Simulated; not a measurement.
# InPt, r2SCAN: a self-consistent calculation at fixed positions

Program: an electronic-structure code (development build), plane waves with its own PAW datasets. The cell is a known structure type with other elements put in, at an estimated volume. It was generated, and needn't be a real material.

## Input

Lengths are in Å, energies in eV and positions fractional. Keys for the starting density, mixing and convergence are left out.

```yaml
crystal:
  lattice:
    - [3.396515, 0.0, 0.0]
    - [0.0, 3.396515, 0.0]
    - [0.0, 0.0, 3.396515]
  atoms:
    - { symbol: In, position: [0.5, 0.5, 0.5] }
    - { symbol: Pt, position: [0.0, 0.0, 0.0] }
kpoints:
  mp_grid: { grid: [5, 5, 5], shift: [0.5, 0.5, 0.5] }
magnetization:
  spin_polarized: false
scf:
  occupations: { method: fermi_dirac }
  lower_state_search: "off"
hamiltonian:
  pseudopotentials: { kind: paw }
  xc: r2scan
basis:
  ecutwfc: 500
```

## Result

- Free energy: -18149.3949 eV per cell, -9074.6974 eV per atom (its zero depends on the PAW datasets)
- Energy extrapolated to zero smearing: -18149.3808 eV per cell
- Valence electrons: 31
- k-points at the start of the run: 10
- Spin: not polarised

Electrons near each atom are the smooth valence density's integral over a sphere (radii in Å: In 1.40, Pt 1.40). The spheres may overlap, only waves up to 11 Å⁻¹ are summed, and the values aren't ionic charges.

| Atom | Electrons |
|---|---|
| In 1 | 11.39 |
| Pt 2 | 16.89 |

Long-wave Fourier components of the smooth valence density, as the integral over the cell of the density times exp(-iG·r), in electrons:

| h k l | d, Å | Re | Im |
|---|---|---|---|
| 0 0 1 | 3.397 | 3.80 | 0.00 |
| 0 1 0 | 3.397 | 3.80 | 0.00 |
| 1 0 0 | 3.397 | 3.80 | 0.00 |
| 0 1 1 | 2.402 | 14.5 | 0.00 |
| 0 1 -1 | 2.402 | 14.5 | 0.00 |
| 1 0 1 | 2.402 | 14.5 | 0.00 |
| 1 0 -1 | 2.402 | 14.5 | 0.00 |
| 1 1 0 | 2.402 | 14.5 | 0.00 |
| 1 -1 0 | 2.402 | 14.5 | 0.00 |
| 1 1 1 | 1.961 | 1.50 | 0.00 |
| 1 1 -1 | 1.961 | 1.50 | 0.00 |
| 1 -1 1 | 1.961 | 1.50 | 0.00 |
| 1 -1 -1 | 1.961 | 1.50 | 0.00 |
| 0 0 2 | 1.698 | 8.30 | 0.00 |

This state isn't known to be the ground state.
